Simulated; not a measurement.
# Pd3Ta, r2SCAN: a self-consistent calculation at fixed positions

Program: an electronic-structure code (development build), plane waves with its own PAW datasets. The cell is a known structure type with other elements put in, then strained and with its atoms displaced. It was generated, and needn't be a real material.

## Input

Lengths are in Å, energies in eV and positions fractional. Keys for the starting density, mixing and convergence are left out.

```yaml
crystal:
  lattice:
    - [3.973777, -0.011618, -0.000356]
    - [-0.011618, 3.994712, -0.007117]
    - [-0.000356, -0.007117, 4.025463]
  atoms:
    - { symbol: Pd, position: [0.996219, 0.491197, 0.495362] }
    - { symbol: Pd, position: [0.495352, 0.990039, 0.510686] }
    - { symbol: Pd, position: [0.498819, 0.496695, 0.990816] }
    - { symbol: Ta, position: [0.998256, 0.990261, 0.998123] }
kpoints:
  mp_grid: { grid: [5, 5, 5], shift: [0.5, 0.0, 0.5] }
magnetization:
  spin_polarized: false
scf:
  occupations: { method: fermi_dirac }
  lower_state_search: "off"
hamiltonian:
  pseudopotentials: { kind: paw }
  xc: r2scan
basis:
  ecutwfc: 500
```

## Result

- Free energy: -30902.7333 eV per cell, -7725.6833 eV per atom (its zero depends on the PAW datasets)
- Energy extrapolated to zero smearing: -30902.6471 eV per cell
- Valence electrons: 67
- k-points at the start of the run: 63
- Spin: not polarised

Electrons near each atom are the smooth valence density's integral over a sphere (radii in Å: Pd 1.40, Ta 1.40). The spheres may overlap, only waves up to 11 Å⁻¹ are summed, and the values aren't ionic charges.

| Atom | Electrons |
|---|---|
| Pd 1 | 17.44 |
| Pd 2 | 17.45 |
| Pd 3 | 17.45 |
| Ta 4 | 10.99 |

Long-wave Fourier components of the smooth valence density, as the integral over the cell of the density times exp(-iG·r), in electrons:

| h k l | d, Å | Re | Im |
|---|---|---|---|
| 0 0 1 | 4.025 | -5.44 | 1.44 |
| 0 1 0 | 3.995 | -5.47 | 0.34 |
| 1 0 0 | 3.974 | -5.45 | -0.09 |
| 0 1 -1 | 2.841 | -5.00 | -0.45 |
| 0 1 1 | 2.830 | -5.10 | 0.58 |
| 1 0 -1 | 2.828 | -5.12 | 1.68 |
| 1 0 1 | 2.828 | -5.05 | -1.59 |
| 1 -1 0 | 2.825 | -5.08 | 0.27 |
| 1 1 0 | 2.809 | -5.01 | -1.14 |
| 1 -1 1 | 2.315 | 31.4 | -0.70 |
| 1 -1 -1 | 2.310 | 31.3 | -1.15 |
| 1 1 -1 | 2.307 | 31.2 | 1.87 |
| 1 1 1 | 2.301 | 31.1 | 2.32 |
| 0 0 2 | 2.013 | 25.7 | 0.37 |

This state isn't known to be the ground state.
